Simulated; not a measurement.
# FeAs, r2SCAN +U: a self-consistent calculation at fixed positions

Program: an electronic-structure code (development build), plane waves with its own PAW datasets. The cell is a known structure type with other elements put in, at an estimated volume. It was generated, and needn't be a real material.

## Input

Lengths are in Å, energies in eV and positions fractional. Keys for the starting density, mixing and convergence are left out.

```yaml
crystal:
  lattice:
    - [0.0, 2.63693569, 2.63693569]
    - [2.63693569, 0.0, 2.63693569]
    - [2.63693569, 2.63693569, 0.0]
  symmetry: { detect: false, time_reversal: true }
  atoms:
    - { symbol: Fe, position: [0.0, 0.0, 0.0], spin: 5.0 }
    - { symbol: As, position: [0.5, 0.5, 0.5] }
kpoints:
  mp_grid: { grid: [6, 6, 6], shift: [0.0, 0.0, 0.0] }
magnetization:
  spin_polarized: true
scf:
  occupations: { method: gaussian, width: 0.0573 }
  lower_state_search: "off"
hamiltonian:
  pseudopotentials: { kind: paw }
  xc: r2scan
  hubbard:
    projectors: all-electron-ortho-atomic
    sites: [{ l: d, u_eff: 4.06, site: 0 }]
basis:
  ecutwfc: 500
```

## Result

- Free energy: -9348.6021 eV per cell, -4674.3010 eV per atom (its zero depends on the PAW datasets)
- Energy extrapolated to zero smearing: -9348.6011 eV per cell
- Valence electrons: 31
- k-points at the start of the run: 112
- Spin: collinear
- Total spin moment of the cell: about 3.1 μB

Electrons near each atom are the smooth valence density's integral over a sphere (radii in Å: Fe 1.40, As 1.40). The spheres may overlap, only waves up to 11 Å⁻¹ are summed, and the values aren't ionic charges. The spin moments are the program's own, from other spheres that don't overlap.

| Atom | Electrons | Spin moment, μB |
|---|---|---|
| Fe 1 | 15.18 | 3.43 |
| As 2 | 14.18 | -0.31 |

Eigenvalues of the Hubbard occupation matrices (spin up; spin down):

- Fe 1 3d: 0.96 0.97 0.99 1.00 1.00; 0.04 0.04 0.13 0.26 0.98

Long-wave Fourier components of the smooth valence density, as its integral over the cell times exp(-iG·r), in electrons:

| h k l | d, Å | Re | Im |
|---|---|---|---|
| 0 0 1 | 3.045 | 1.23 | 0.00 |
| 0 1 0 | 3.045 | 1.23 | 0.00 |
| 1 0 0 | 3.045 | 1.23 | 0.00 |
| 1 1 1 | 3.045 | 1.23 | 0.00 |
| 0 1 1 | 2.637 | 19.7 | 0.00 |
| 1 0 1 | 2.637 | 19.5 | 0.00 |
| 1 1 0 | 2.637 | 19.6 | 0.00 |
| 1 -1 0 | 1.865 | 14.5 | 0.00 |
| 0 1 -1 | 1.865 | 14.4 | 0.00 |
| 1 0 -1 | 1.865 | 14.5 | 0.00 |
| 1 1 2 | 1.865 | 14.5 | 0.00 |
| 1 2 1 | 1.865 | 14.5 | 0.00 |
| 2 1 1 | 1.865 | 14.4 | 0.00 |
| 0 2 1 | 1.590 | 1.21 | 0.00 |

This state isn't known to be the ground state.
